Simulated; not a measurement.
# Ba2Zn2C8, a composed functional: a self-consistent calculation at fixed positions

Program: an electronic-structure code (development build), plane waves with its own PAW datasets. The cell is a known structure type with other elements put in, at an estimated volume. It was generated, and needn't be a real material.

## Input

Lengths are in Å, energies in eV and positions fractional. Keys for the starting density, mixing and convergence are left out.

```yaml
crystal:
  lattice:
    - [3.925926, 0.0, 0.0]
    - [1.962963, -6.798158, 0.0]
    - [0.0, 0.0, -5.467156]
  atoms:
    - { symbol: Ba, position: [0.8521, 0.2958, 0.4629] }
    - { symbol: Ba, position: [0.1479, 0.7042, 0.9629] }
    - { symbol: Zn, position: [0.41289, 0.17422, 0.0] }
    - { symbol: Zn, position: [0.58711, 0.82578, 0.5] }
    - { symbol: C, position: [0.3027, 0.3946, 0.2004] }
    - { symbol: C, position: [0.6973, 0.6054, 0.7004] }
    - { symbol: C, position: [0.3297, 0.3406, 0.7377] }
    - { symbol: C, position: [0.6703, 0.6594, 0.2377] }
    - { symbol: C, position: [0.4707, 0.0586, 0.3273] }
    - { symbol: C, position: [0.5293, 0.9414, 0.8273] }
    - { symbol: C, position: [0.9217, 0.1566, 0.0169] }
    - { symbol: C, position: [0.0783, 0.8434, 0.5169] }
kpoints:
  mp_grid: { grid: [5, 3, 4], shift: [0.5, 0.5, 0.5] }
magnetization:
  spin_polarized: false
scf:
  occupations: { method: cold, width: 0.2592 }
  lower_state_search: "off"
hamiltonian:
  pseudopotentials: { kind: paw }
  xc: { exchange: { slater: 0.22, pbe: 0.78 }, correlation: lda }
basis:
  ecutwfc: 420
```

## Result

- Free energy: -20569.2925 eV per cell, -1714.1077 eV per atom (its zero depends on the PAW datasets)
- Energy extrapolated to zero smearing: -20569.2906 eV per cell
- Valence electrons: 76
- k-points at the start of the run: 16
- Spin: not polarised

Electrons near each atom are the smooth valence density's integral over a sphere (radii in Å: Ba 1.40, Zn 1.40, C 1.06). The spheres may overlap, only waves up to 11 Å⁻¹ are summed, and the values aren't ionic charges.

| Atom | Electrons |
|---|---|
| Ba 1 | 7.75 |
| Ba 2 | 7.75 |
| Zn 3 | 13.24 |
| Zn 4 | 13.24 |
| C 5 | 3.53 |
| C 6 | 3.53 |
| C 7 | 3.52 |
| C 8 | 3.52 |
| C 9 | 3.57 |
| C 10 | 3.57 |
| C 11 | 3.43 |
| C 12 | 3.43 |

Long-wave Fourier components of the smooth valence density, as its integral over the cell times exp(-iG·r), in electrons:

| h k l | d, Å | Re | Im |
|---|---|---|---|
| 0 1 0 | 6.798 | 6.66 | 0.00 |
| 0 1 1 | 4.260 | -3.49 | -11.4 |
| 0 1 -1 | 4.260 | 3.49 | -11.4 |
| 1 0 0 | 3.772 | -15.1 | 0.00 |
| 1 1 0 | 3.772 | -15.1 | 0.00 |
| 0 2 0 | 3.399 | -16.6 | 0.00 |
| 1 0 1 | 3.105 | 0.72 | -13.0 |
| 1 0 -1 | 3.105 | -0.72 | -13.0 |
| 1 1 1 | 3.105 | -0.72 | 13.0 |
| 1 1 -1 | 3.105 | 0.72 | 13.0 |
| 1 2 0 | 2.967 | -0.26 | 0.00 |
| 1 -1 0 | 2.967 | -0.26 | 0.00 |
| 0 2 1 | 2.887 | -2.19 | -18.4 |
| 0 2 -1 | 2.887 | 2.19 | -18.4 |

This state isn't known to be the ground state.
